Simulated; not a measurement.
# SnYAu, a composed functional: a self-consistent calculation at fixed positions

Program: an electronic-structure code (development build), plane waves with its own PAW datasets. The cell is a known structure type with other elements put in, then strained and with its atoms displaced. It was generated, and needn't be a real material.

## Input

Lengths are in Å, energies in eV and positions fractional. Keys for the starting density, mixing and convergence are left out.

```yaml
crystal:
  lattice:
    - [-0.032747, 3.414944, 3.497909]
    - [3.380198, 0.006165, 3.458996]
    - [3.335893, 3.331727, 0.05047]
  atoms:
    - { symbol: Sn, position: [0.022365, 0.005408, 0.007482] }
    - { symbol: "Y", position: [0.50556, 0.465655, 0.494825] }
    - { symbol: Au, position: [0.162147, 0.287394, 0.266993] }
kpoints:
  mp_grid: { grid: [3, 3, 3], shift: [0, 0, 0] }
magnetization:
  spin_polarized: false
scf:
  occupations: { method: fermi_dirac, width: 0.067 }
hamiltonian:
  pseudopotentials: { kind: paw }
  xc: { preset: r2scan0, exx: 0.321 }
basis:
  ecutwfc: 500
```

## Result

The hybrid ran on the mesh above. Its free energy and density were then corrected to a 5×5×5 mesh, by adding the change that an r2SCAN run showed between the two meshes.

- Free energy: -23059.8365 eV per cell, -7686.6122 eV per atom (its zero depends on the PAW datasets)
- Valence electrons: 44
- k-points at the start of the run: 14
- Spin: not polarised

Electrons near each atom are the smooth valence density's integral over a sphere (radii in Å: Sn 1.40, Y 1.40, Au 1.40). The spheres may overlap, only waves up to 11 Å⁻¹ are summed, and the values aren't ionic charges.

| Atom | Electrons |
|---|---|
| Sn 1 | 12.31 |
| Y 2 | 8.79 |
| Au 3 | 18.08 |

Long-wave Fourier components of the smooth valence density, as the integral over the cell of the density times exp(-iG·r), in electrons:

| h k l | d, Å | Re | Im |
|---|---|---|---|
| 1 0 0 | 3.984 | 10.7 | -13.4 |
| 1 1 1 | 3.932 | 0.23 | 10.3 |
| 0 1 0 | 3.925 | 0.06 | -15.7 |
| 0 0 1 | 3.856 | 1.74 | -14.7 |
| 1 1 0 | 3.452 | 2.43 | -4.59 |
| 0 1 1 | 3.374 | 2.43 | 5.03 |
| 1 0 1 | 3.369 | 3.03 | -7.24 |
| 2 1 1 | 2.443 | 16.8 | 4.88 |
| 1 2 1 | 2.417 | 19.2 | -0.23 |
| 1 -1 0 | 2.412 | 16.7 | 4.91 |
| 1 0 -1 | 2.408 | 17.6 | 4.79 |
| 0 1 -1 | 2.380 | 19.2 | -0.38 |
| 1 1 2 | 2.357 | 18.7 | 0.17 |
| 2 1 0 | 2.090 | -3.58 | 2.59 |

This state isn't known to be the ground state.
